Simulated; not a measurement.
# Ca2O10RbTa3, a composed functional: a self-consistent calculation at fixed positions

Program: an electronic-structure code (development build), plane waves with its own PAW datasets. The cell matches entry 1522042 of the Crystallography Open Database, at 1.045 times its volume per atom.

## Input

Lengths are in Å, energies in eV and positions fractional. Keys for the starting density, mixing and convergence are left out.

```yaml
crystal:
  lattice:
    - [3.914104, 0.0, 0.0]
    - [0.0, 3.914104, 0.0]
    - [0.0, 0.0, 15.265545]
  atoms:
    - { symbol: Ca, position: [0.5, 0.5, 0.146] }
    - { symbol: Ca, position: [0.5, 0.5, 0.854] }
    - { symbol: O, position: [0.0, 0.0, 0.404] }
    - { symbol: O, position: [0.0, 0.0, 0.596] }
    - { symbol: O, position: [0.0, 0.5, 0.264] }
    - { symbol: O, position: [0.5, 0.0, 0.264] }
    - { symbol: O, position: [0.0, 0.5, 0.736] }
    - { symbol: O, position: [0.5, 0.0, 0.736] }
    - { symbol: O, position: [0.0, 0.5, 0.0] }
    - { symbol: O, position: [0.5, 0.0, 0.0] }
    - { symbol: O, position: [0.0, 0.0, 0.122] }
    - { symbol: O, position: [0.0, 0.0, 0.878] }
    - { symbol: Rb, position: [0.5, 0.5, 0.5] }
    - { symbol: Ta, position: [0.0, 0.0, 0.0] }
    - { symbol: Ta, position: [0.0, 0.0, 0.2835] }
    - { symbol: Ta, position: [0.0, 0.0, 0.7165] }
kpoints:
  mp_grid: { grid: [5, 5, 2], shift: [0.5, 0.5, 0.5] }
magnetization:
  spin_polarized: false
scf:
  occupations: { method: fermi_dirac }
  lower_state_search: "off"
hamiltonian:
  pseudopotentials: { kind: paw }
  xc:
    exchange: { pbe: { weight: 1.0, kappa: 0.507, mu: 0.1393 } }
    correlation: lyp
basis:
  ecutwfc: 420
```

## Result

- Free energy: -41827.0115 eV per cell, -2614.1882 eV per atom (its zero depends on the PAW datasets)
- Energy extrapolated to zero smearing: -41827.0115 eV per cell
- Valence electrons: 128
- k-points at the start of the run: 6
- Spin: not polarised

Electrons near each atom are the smooth valence density's integral over a sphere (radii in Å: Ca 1.40, O 0.95, Rb 1.40, Ta 1.40). The spheres may overlap, only waves up to 11 Å⁻¹ are summed, and the values aren't ionic charges.

| Atom | Electrons |
|---|---|
| Ca 1 | 8.31 |
| Ca 2 | 8.31 |
| O 3 | 5.64 |
| O 4 | 5.64 |
| O 5 | 5.78 |
| O 6 | 5.78 |
| O 7 | 5.78 |
| O 8 | 5.78 |
| O 9 | 5.82 |
| O 10 | 5.82 |
| O 11 | 5.76 |
| O 12 | 5.76 |
| Rb 13 | 7.42 |
| Ta 14 | 12.52 |
| Ta 15 | 11.98 |
| Ta 16 | 11.98 |

Long-wave Fourier components of the smooth valence density, as its integral over the cell times exp(-iG·r), in electrons:

| h k l | d, Å | Re | Im |
|---|---|---|---|
| 0 0 1 | 15.265 | 18.9 | 0.00 |
| 0 0 2 | 7.633 | -12.8 | 0.00 |
| 0 0 3 | 5.088 | 12.4 | 0.00 |
| 0 1 0 | 3.914 | 26.5 | 0.00 |
| 1 0 0 | 3.914 | 26.5 | 0.00 |
| 0 0 4 | 3.816 | 24.2 | 0.00 |
| 0 1 1 | 3.792 | 0.98 | 0.00 |
| 0 1 -1 | 3.792 | 0.98 | 0.00 |
| 1 0 1 | 3.792 | 0.98 | 0.00 |
| 1 0 -1 | 3.792 | 0.98 | 0.00 |
| 0 1 2 | 3.483 | -3.87 | 0.00 |
| 0 1 -2 | 3.483 | -3.87 | 0.00 |
| 1 0 2 | 3.483 | -3.87 | 0.00 |
| 1 0 -2 | 3.483 | -3.87 | 0.00 |

This state isn't known to be the ground state.
